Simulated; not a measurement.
# O2Lu2F2, PBE: a self-consistent calculation at fixed positions

Program: an electronic-structure code (development build), plane waves with its own PAW datasets. The cell is a known structure type with other elements put in, at an estimated volume. It was generated, and needn't be a real material.

## Input

Lengths are in Å, energies in eV and positions fractional. Keys for the starting density, mixing and convergence are left out.

```yaml
crystal:
  lattice:
    - [3.670103, 0.0, 0.0]
    - [-1.835051, 3.178407, 0.0]
    - [-1.835051, 1.059469, 7.580721]
  atoms:
    - { symbol: O, position: [0.3911, 0.6089, 0.1733] }
    - { symbol: O, position: [0.6089, 0.3911, 0.8267] }
    - { symbol: Lu, position: [0.5, 0.5, 0.5] }
    - { symbol: F, position: [0.1673, 0.8327, 0.5019] }
    - { symbol: F, position: [0.8327, 0.1673, 0.4981] }
    - { symbol: Lu, position: [0.0, 0.0, 0.0] }
kpoints:
  mp_grid: { grid: [6, 6, 3], shift: [0.5, 0.5, 0.0] }
magnetization:
  spin_polarized: false
scf:
  occupations: { method: fermi_dirac }
  lower_state_search: "off"
hamiltonian:
  pseudopotentials: { kind: paw }
  xc: pbe
basis:
  ecutwfc: 420
```

## Result

- Free energy: -32225.3283 eV per cell, -5370.8881 eV per atom (its zero depends on the PAW datasets)
- Energy extrapolated to zero smearing: -32225.3283 eV per cell
- Valence electrons: 76
- k-points at the start of the run: 33
- Spin: not polarised

Electrons near each atom are the smooth valence density's integral over a sphere (radii in Å: O 0.95, Lu 1.40, F 0.96). The spheres may overlap, only waves up to 11 Å⁻¹ are summed, and the values aren't ionic charges.

| Atom | Electrons |
|---|---|
| O 1 | 5.57 |
| O 2 | 5.57 |
| Lu 3 | 23.26 |
| F 4 | 6.88 |
| F 5 | 6.88 |
| Lu 6 | 22.62 |

Long-wave Fourier components of the smooth valence density, as the integral over the cell of the density times exp(-iG·r), in electrons:

| h k l | d, Å | Re | Im |
|---|---|---|---|
| 0 0 1 | 7.581 | -8.13 | 0.00 |
| 0 0 2 | 3.790 | 44.7 | 0.00 |
| 1 0 0 | 3.148 | -1.77 | 0.00 |
| 0 1 0 | 3.148 | -1.77 | 0.00 |
| 1 -1 -1 | 3.148 | -1.77 | 0.00 |
| 1 0 -1 | 3.061 | 30.9 | 0.00 |
| 1 -1 0 | 3.061 | 30.9 | 0.00 |
| 0 1 1 | 3.061 | 30.9 | 0.00 |
| 1 0 1 | 2.774 | 19.8 | 0.00 |
| 1 -1 -2 | 2.774 | 19.8 | 0.00 |
| 0 1 -1 | 2.774 | 19.8 | 0.00 |
| 1 0 -2 | 2.605 | 13.1 | 0.00 |
| 1 -1 1 | 2.605 | 13.1 | 0.00 |
| 0 1 2 | 2.605 | 13.1 | 0.00 |

This state isn't known to be the ground state.
